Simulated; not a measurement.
# Au4Se8Na4, a composed functional: a self-consistent calculation at fixed positions

Program: an electronic-structure code (development build), plane waves with its own PAW datasets. The cell matches entry 1510244 of the Crystallography Open Database, at 1.016 times its volume per atom.

## Input

Lengths are in Å, energies in eV and positions fractional. Keys for the starting density, mixing and convergence are left out.

```yaml
crystal:
  lattice:
    - [7.028441, 0.0, 0.0]
    - [0.0, 8.418847, 0.0]
    - [-1.77582, 0.0, 6.522596]
  atoms:
    - { symbol: Au, position: [0.2176, 0.6311, 0.0087] }
    - { symbol: Au, position: [0.7824, 0.1311, 0.4913] }
    - { symbol: Au, position: [0.7824, 0.3689, 0.9913] }
    - { symbol: Au, position: [0.2176, 0.8689, 0.5087] }
    - { symbol: Se, position: [0.4157, 0.8314, 0.2506] }
    - { symbol: Se, position: [0.5843, 0.3314, 0.2494] }
    - { symbol: Se, position: [0.5843, 0.1686, 0.7494] }
    - { symbol: Se, position: [0.4157, 0.6686, 0.7506] }
    - { symbol: Na, position: [0.275, 0.366, 0.488] }
    - { symbol: Na, position: [0.725, 0.866, 0.012] }
    - { symbol: Na, position: [0.725, 0.634, 0.512] }
    - { symbol: Na, position: [0.275, 0.134, 0.988] }
    - { symbol: Se, position: [0.9795, 0.5764, 0.2122] }
    - { symbol: Se, position: [0.0205, 0.0764, 0.2878] }
    - { symbol: Se, position: [0.0205, 0.4236, 0.7878] }
    - { symbol: Se, position: [0.9795, 0.9236, 0.7122] }
kpoints:
  mp_grid: { grid: [3, 2, 3], shift: [0.0, 0.5, 0.5] }
magnetization:
  spin_polarized: false
scf:
  occupations: { method: fermi_dirac }
  lower_state_search: "off"
hamiltonian:
  pseudopotentials: { kind: paw }
  xc: { exchange: { rpbe: 0.43, pbe: 0.57 }, correlation: pbe }
basis:
  ecutwfc: 420
```

## Result

- Free energy: -102353.4743 eV per cell, -6397.0921 eV per atom (its zero depends on the PAW datasets)
- Energy extrapolated to zero smearing: -102353.4710 eV per cell
- Valence electrons: 240
- k-points at the start of the run: 5
- Spin: not polarised

Electrons near each atom are the smooth valence density's integral over a sphere (radii in Å: Au 1.40, Se 1.40, Na 1.40). The spheres may overlap, only waves up to 11 Å⁻¹ are summed, and the values aren't ionic charges.

| Atom | Electrons |
|---|---|
| Au 1 | 17.96 |
| Au 2 | 17.96 |
| Au 3 | 17.96 |
| Au 4 | 17.96 |
| Se 5 | 15.06 |
| Se 6 | 15.06 |
| Se 7 | 15.06 |
| Se 8 | 15.06 |
| Na 9 | 8.25 |
| Na 10 | 8.25 |
| Na 11 | 8.25 |
| Na 12 | 8.25 |
| Se 13 | 15.07 |
| Se 14 | 15.07 |
| Se 15 | 15.07 |
| Se 16 | 15.07 |

Long-wave Fourier components of the smooth valence density, as the integral over the cell of the density times exp(-iG·r), in electrons:

| h k l | d, Å | Re | Im |
|---|---|---|---|
| 1 0 0 | 6.782 | 16.2 | 0.00 |
| 1 1 0 | 5.281 | 44.0 | 0.00 |
| 1 -1 0 | 5.281 | -44.0 | 0.00 |
| 0 1 1 | 5.156 | -33.8 | 0.00 |
| 0 1 -1 | 5.156 | -33.8 | 0.00 |
| 1 1 -1 | 4.589 | -7.03 | 0.00 |
| 1 -1 -1 | 4.589 | -7.03 | 0.00 |
| 0 2 0 | 4.209 | -5.11 | 0.00 |
| 1 1 1 | 3.747 | -34.7 | 0.00 |
| 1 -1 1 | 3.747 | -34.7 | 0.00 |
| 1 2 0 | 3.576 | 48.7 | 0.00 |
| 1 -2 0 | 3.576 | 48.7 | 0.00 |
| 0 2 1 | 3.537 | 2.02 | 0.00 |
| 0 2 -1 | 3.537 | -2.02 | 0.00 |

This state isn't known to be the ground state.
